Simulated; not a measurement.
# Te2Bi2Sm2, PBE: a self-consistent calculation at fixed positions

Program: an electronic-structure code (development build), plane waves with its own PAW datasets. The cell is a known structure type with other elements put in, then strained and with its atoms displaced. It was generated, and needn't be a real material.

## Input

Lengths are in Å, energies in eV and positions fractional. Keys for the starting density, mixing and convergence are left out.

```yaml
crystal:
  lattice:
    - [4.376325, -0.033133, -0.050936]
    - [-0.033133, 4.52498, -0.111467]
    - [-0.109193, -0.238952, 9.645912]
  atoms:
    - { symbol: Te, position: [0.998315, 0.50211, 0.632357] }
    - { symbol: Te, position: [0.485939, 0.016282, 0.365752] }
    - { symbol: Bi, position: [0.017846, 0.991511, 0.998656] }
    - { symbol: Bi, position: [0.497096, 0.512734, 0.995671] }
    - { symbol: Sm, position: [0.001523, 0.508051, 0.277143] }
    - { symbol: Sm, position: [0.504347, 0.999224, 0.714049] }
kpoints:
  mp_grid: { grid: [4, 4, 2], shift: [0.0, 0.0, 0.5] }
magnetization:
  spin_polarized: false
scf:
  occupations: { method: fermi_dirac }
  lower_state_search: "off"
hamiltonian:
  pseudopotentials: { kind: paw }
  xc: pbe
basis:
  ecutwfc: 420
```

## Result

- Free energy: -55239.2319 eV per cell, -9206.5386 eV per atom (its zero depends on the PAW datasets)
- Energy extrapolated to zero smearing: -55238.4065 eV per cell
- Valence electrons: 94
- k-points at the start of the run: 16
- Spin: not polarised

Electrons near each atom are the smooth valence density's integral over a sphere (radii in Å: Te 1.40, Bi 1.40, Sm 1.40). The spheres may overlap, only waves up to 11 Å⁻¹ are summed, and the values aren't ionic charges.

| Atom | Electrons |
|---|---|
| Te 1 | 14.15 |
| Te 2 | 14.15 |
| Bi 3 | 12.89 |
| Bi 4 | 12.89 |
| Sm 5 | 13.61 |
| Sm 6 | 13.61 |

Long-wave Fourier components of the smooth valence density, as its integral over the cell times exp(-iG·r), in electrons:

| h k l | d, Å | Re | Im |
|---|---|---|---|
| 0 0 1 | 9.635 | 1.86 | 0.21 |
| 0 0 2 | 4.817 | -2.23 | -0.46 |
| 0 1 0 | 4.520 | -0.03 | 1.02 |
| 1 0 0 | 4.375 | -0.02 | -2.16 |
| 0 1 -1 | 4.173 | 0.11 | -1.99 |
| 1 0 -1 | 4.019 | 1.65 | 3.45 |
| 0 1 1 | 4.016 | -0.98 | 5.77 |
| 1 0 1 | 3.949 | -0.83 | -4.92 |
| 0 1 -2 | 3.381 | -0.83 | -12.1 |
| 1 0 -2 | 3.277 | -1.38 | 12.1 |
| 0 1 2 | 3.218 | 1.15 | 13.2 |
| 0 0 3 | 3.212 | 43.1 | 2.03 |
| 1 0 2 | 3.202 | 0.95 | -14.2 |
| 1 -1 0 | 3.169 | -21.1 | -2.74 |

This state isn't known to be the ground state.
